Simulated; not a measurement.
# BaVCl3, a composed functional: a self-consistent calculation at fixed positions

Program: an electronic-structure code (development build), plane waves with its own PAW datasets. The cell is a known structure type with other elements put in, at an estimated volume. It was generated, and needn't be a real material.

## Input

Lengths are in Å, energies in eV and positions fractional. Keys for the starting density, mixing and convergence are left out.

```yaml
crystal:
  lattice:
    - [4.84983529, 0.0, 0.0]
    - [0.01379536, 4.84981106, 0.0]
    - [0.01379536, 0.01375901, 4.84979894]
  atoms:
    - { symbol: Ba, position: [0.0, 0.0, 0.0] }
    - { symbol: V, position: [0.4845, 0.4845, 0.4845], spin: 2.0 }
    - { symbol: Cl, position: [0.5086, 0.5086, 0.0175] }
    - { symbol: Cl, position: [0.0175, 0.5086, 0.5086] }
    - { symbol: Cl, position: [0.5086, 0.0175, 0.5086] }
kpoints:
  mp_grid: { grid: [2, 2, 2], shift: [0, 0, 0] }
magnetization:
  spin_polarized: true
scf:
  occupations: { method: fermi_dirac }
hamiltonian:
  pseudopotentials: { kind: paw }
  xc:
    exchange: pbe
    correlation: pbe
    exx: [{ coeff: 0.153, omega: 0.616 }, { coeff: 0.08 }]
basis:
  ecutwfc: 420
```

## Result

The hybrid ran on the mesh above. Its free energy and density were then corrected to a 4×4×4 mesh, by adding the change that a PBE run showed between the two meshes.

- Free energy: -12111.0756 eV per cell, -2422.2151 eV per atom (its zero depends on the PAW datasets)
- Valence electrons: 44
- Spin: collinear
- Total spin moment of the cell: about 3.5 μB

Electrons near each atom are the smooth valence density's integral over a sphere (radii in Å: Ba 1.40, V 1.40, Cl 1.28). The spheres may overlap, only waves up to 11 Å⁻¹ are summed, and the values aren't ionic charges. The spin moments are the program's own, from other spheres that don't overlap.

| Atom | Electrons | Spin moment, μB |
|---|---|---|
| Ba 1 | 7.32 | 0.01 |
| V 2 | 12.44 | 2.54 |
| Cl 3 | 6.35 | 0.02 |
| Cl 4 | 6.35 | 0.02 |
| Cl 5 | 6.36 | 0.04 |

Long-wave Fourier components of the smooth valence density, as its integral over the cell times exp(-iG·r), in electrons:

| h k l | d, Å | Re | Im |
|---|---|---|---|
| 0 1 0 | 4.850 | -9.89 | -1.05 |
| 0 0 1 | 4.850 | -9.95 | -1.06 |
| 1 0 0 | 4.850 | -9.95 | -1.06 |
| 0 1 1 | 3.434 | 9.13 | 2.73 |
| 1 1 0 | 3.434 | 9.13 | 2.73 |
| 1 0 1 | 3.434 | 9.19 | 2.76 |
| 0 1 -1 | 3.425 | 9.21 | -0.01 |
| 1 0 -1 | 3.425 | 9.27 | 0.00 |
| 1 -1 0 | 3.425 | 9.21 | 0.01 |
| 1 1 1 | 2.808 | 4.59 | -4.47 |
| 1 1 -1 | 2.797 | 4.40 | -1.49 |
| 1 -1 1 | 2.797 | 4.40 | -1.52 |
| 1 -1 -1 | 2.797 | 4.40 | 1.49 |
| 0 2 0 | 2.425 | 16.2 | 0.32 |

This state isn't known to be the ground state.
